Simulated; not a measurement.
# TaRh3, r2SCAN: a self-consistent calculation at fixed positions

Program: an electronic-structure code (development build), plane waves with its own PAW datasets. The cell is a known structure type with other elements put in, then strained and with its atoms displaced. It was generated, and needn't be a real material.

## Input

Lengths are in Å, energies in eV and positions fractional. Keys for the starting density, mixing and convergence are left out.

```yaml
crystal:
  lattice:
    - [3.671012, 0.022995, 0.019305]
    - [0.022995, 3.875613, -0.011244]
    - [0.019305, -0.011244, 3.7609]
  atoms:
    - { symbol: Ta, position: [0.000425, 0.012559, 0.999035] }
    - { symbol: Rh, position: [0.01174, 0.474292, 0.494603] }
    - { symbol: Rh, position: [0.502899, 0.993879, 0.520934] }
    - { symbol: Rh, position: [0.488684, 0.491796, 0.98288] }
kpoints:
  mp_grid: { grid: [5, 5, 5], shift: [0.0, 0.0, 0.0] }
magnetization:
  spin_polarized: false
scf:
  occupations: { method: fermi_dirac }
  lower_state_search: "off"
hamiltonian:
  pseudopotentials: { kind: paw }
  xc: r2scan
basis:
  ecutwfc: 500
```

## Result

- Free energy: -29192.0965 eV per cell, -7298.0241 eV per atom (its zero depends on the PAW datasets)
- Energy extrapolated to zero smearing: -29192.0579 eV per cell
- Valence electrons: 64
- k-points at the start of the run: 63
- Spin: not polarised

Electrons near each atom are the smooth valence density's integral over a sphere (radii in Å: Ta 1.40, Rh 1.40). The spheres may overlap, only waves up to 11 Å⁻¹ are summed, and the values aren't ionic charges.

| Atom | Electrons |
|---|---|
| Ta 1 | 11.57 |
| Rh 2 | 16.81 |
| Rh 3 | 16.83 |
| Rh 4 | 16.82 |

Long-wave Fourier components of the smooth valence density, as its integral over the cell times exp(-iG·r), in electrons:

| h k l | d, Å | Re | Im |
|---|---|---|---|
| 0 1 0 | 3.875 | -4.22 | -2.91 |
| 0 0 1 | 3.761 | -4.32 | 2.63 |
| 1 0 0 | 3.671 | -4.34 | -1.59 |
| 0 1 -1 | 2.707 | -3.96 | -0.39 |
| 0 1 1 | 2.691 | -4.05 | 0.85 |
| 1 1 0 | 2.681 | -4.06 | -0.35 |
| 1 -1 0 | 2.649 | -3.72 | 3.41 |
| 1 0 1 | 2.641 | -3.93 | -2.73 |
| 1 0 -1 | 2.613 | -3.96 | 2.36 |
| 1 1 1 | 2.187 | 26.4 | 1.50 |
| 1 1 -1 | 2.180 | 26.5 | 1.31 |
| 1 -1 1 | 2.178 | 26.2 | -1.63 |
| 1 -1 -1 | 2.154 | 25.8 | -1.79 |
| 0 2 0 | 1.938 | 21.7 | 2.65 |

This state isn't known to be the ground state.
